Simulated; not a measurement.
# Si2Hf2Ga, r2SCAN: a self-consistent calculation at fixed positions

Program: an electronic-structure code (development build), plane waves with its own PAW datasets. The cell is a known structure type with other elements put in, at an estimated volume, with no exact symmetry. It was generated, and needn't be a real material.

## Input

Lengths are in Å, energies in eV and positions fractional. Keys for the starting density, mixing and convergence are left out.

```yaml
crystal:
  lattice:
    - [-0.00269833, 0.03979555, 4.03651948]
    - [4.23510662, -2.88439562, 1.98702021]
    - [4.15713691, 2.76409088, -1.99275852]
  atoms:
    - { symbol: Si, position: [0.857808, 0.665203, 0.323907] }
    - { symbol: Si, position: [0.244134, 0.264823, 0.687461] }
    - { symbol: Hf, position: [0.482496, 0.736124, 0.722172] }
    - { symbol: Hf, position: [0.52805, 0.267929, 0.316861] }
    - { symbol: Ga, position: [0.006377, 0.030731, 0.979387] }
kpoints:
  mp_grid: { grid: [5, 4, 4], shift: [0.0, 0.0, 0.5] }
magnetization:
  spin_polarized: false
scf:
  occupations: { method: fermi_dirac }
  lower_state_search: "off"
hamiltonian:
  pseudopotentials: { kind: paw }
  xc: r2scan
basis:
  ecutwfc: 500
```

## Result

- Free energy: -36535.8842 eV per cell, -7307.1768 eV per atom (its zero depends on the PAW datasets)
- Energy extrapolated to zero smearing: -36535.8336 eV per cell
- Valence electrons: 73
- k-points at the start of the run: 40
- Spin: not polarised

Electrons near each atom are the smooth valence density's integral over a sphere (radii in Å: Si 1.40, Hf 1.40, Ga 1.40). The spheres may overlap, only waves up to 11 Å⁻¹ are summed, and the values aren't ionic charges.

| Atom | Electrons |
|---|---|
| Si 1 | 3.55 |
| Si 2 | 3.78 |
| Hf 3 | 23.81 |
| Hf 4 | 23.86 |
| Ga 5 | 12.10 |

Long-wave Fourier components of the smooth valence density, as its integral over the cell times exp(-iG·r), in electrons:

| h k l | d, Å | Re | Im |
|---|---|---|---|
| 0 1 0 | 4.770 | 5.04 | -2.38 |
| 0 0 1 | 4.646 | -3.68 | 3.02 |
| 0 1 1 | 4.195 | -23.1 | 5.32 |
| 1 0 -1 | 3.638 | 12.5 | -0.18 |
| 1 1 0 | 3.636 | 15.7 | -2.41 |
| 1 0 0 | 3.322 | -26.0 | 0.45 |
| 1 1 -1 | 3.261 | -26.4 | -6.26 |
| 0 1 -1 | 2.843 | 39.6 | 0.43 |
| 1 -1 -1 | 2.627 | 38.9 | 3.20 |
| 1 2 0 | 2.594 | 37.2 | -5.15 |
| 1 1 1 | 2.583 | 35.0 | -5.46 |
| 1 0 -2 | 2.555 | 35.5 | 3.27 |
| 0 2 1 | 2.538 | 22.1 | -4.34 |
| 0 1 2 | 2.482 | 26.1 | -4.47 |

This state isn't known to be the ground state.
